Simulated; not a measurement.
# Co2B6V2, a composed functional +U: a self-consistent calculation at fixed positions

Program: an electronic-structure code (development build), plane waves with its own PAW datasets. The cell is strained, with displaced atoms. It was generated, and needn't be a real material.

## Input

Lengths are in Å, energies in eV and positions fractional. Keys for the starting density, mixing and convergence are left out.

```yaml
crystal:
  lattice:
    - [3.02719, -0.00756, 0.000276]
    - [1.535417, -8.772257, -0.055333]
    - [-0.000271, -0.018838, -2.978816]
  atoms:
    - { symbol: Co, position: [0.21547, 0.586197, 0.772434] }
    - { symbol: Co, position: [0.792737, 0.410093, 0.247502] }
    - { symbol: B, position: [0.632326, 0.704512, 0.745262] }
    - { symbol: B, position: [0.309413, 0.308647, 0.231798] }
    - { symbol: V, position: [0.875156, 0.150576, 0.734251] }
    - { symbol: V, position: [0.040657, 0.858111, 0.188876] }
    - { symbol: B, position: [0.285896, 0.360175, 0.75743] }
    - { symbol: B, position: [0.643747, 0.654029, 0.277571] }
    - { symbol: B, position: [0.495563, 0.971163, 0.730451] }
    - { symbol: B, position: [0.486196, 0.043995, 0.270952] }
kpoints:
  mp_grid: { grid: [6, 2, 6], shift: [0.0, 0.5, 0.5] }
magnetization:
  spin_polarized: false
scf:
  occupations: { method: methfessel_paxton, width: 0.1324 }
  lower_state_search: "off"
hamiltonian:
  pseudopotentials: { kind: paw }
  xc: { exchange: { slater: 0.37, rpbe: 0.63 }, correlation: pbe }
  hubbard:
    projectors: all-electron-ortho-atomic
    sites:
      - { species: Co, l: d, u_eff: 4.65 }
      - { species: V, l: d, u_eff: 3.75 }
basis:
  ecutwfc: 420
```

## Result

- Free energy: -16867.2720 eV per cell, -1686.7272 eV per atom (its zero depends on the PAW datasets)
- Energy extrapolated to zero smearing: -16867.2709 eV per cell
- Valence electrons: 78
- k-points at the start of the run: 36
- Spin: not polarised

Electrons near each atom are the smooth valence density's integral over a sphere (radii in Å: Co 1.39, B 1.15, V 1.40). The spheres may overlap, only waves up to 11 Å⁻¹ are summed, and the values aren't ionic charges.

| Atom | Electrons |
|---|---|
| Co 1 | 17.98 |
| Co 2 | 18.17 |
| B 3 | 4.00 |
| B 4 | 4.31 |
| V 5 | 12.70 |
| V 6 | 12.62 |
| B 7 | 3.78 |
| B 8 | 3.67 |
| B 9 | 3.59 |
| B 10 | 3.62 |

Eigenvalues of the Hubbard occupation matrices (for one spin):

- Co 1 3d: 0.69 0.75 0.80 0.85 0.91
- Co 2 3d: 0.69 0.76 0.81 0.84 0.90
- V 5 3d: 0.25 0.33 0.41 0.42 0.52
- V 6 3d: 0.25 0.32 0.39 0.41 0.54

Long-wave Fourier components of the smooth valence density, as its integral over the cell times exp(-iG·r), in electrons:

| h k l | d, Å | Re | Im |
|---|---|---|---|
| 0 1 0 | 8.768 | -12.7 | -0.77 |
| 0 2 0 | 4.384 | 7.02 | 0.62 |
| 1 1 0 | 2.986 | 16.8 | 3.03 |
| 1 0 0 | 2.981 | 14.5 | 2.95 |
| 0 0 1 | 2.979 | 3.82 | 0.48 |
| 0 3 0 | 2.923 | -5.77 | 0.36 |
| 0 1 1 | 2.831 | -2.27 | 3.31 |
| 0 1 -1 | 2.809 | 1.20 | 3.33 |
| 1 2 0 | 2.694 | -12.0 | 1.54 |
| 1 -1 0 | 2.683 | -12.9 | 2.19 |
| 0 2 1 | 2.478 | 32.0 | 2.15 |
| 0 2 -1 | 2.449 | -31.3 | 2.64 |
| 1 3 0 | 2.297 | 10.7 | -1.31 |
| 1 -2 0 | 2.286 | 9.19 | -4.67 |

This state isn't known to be the ground state.
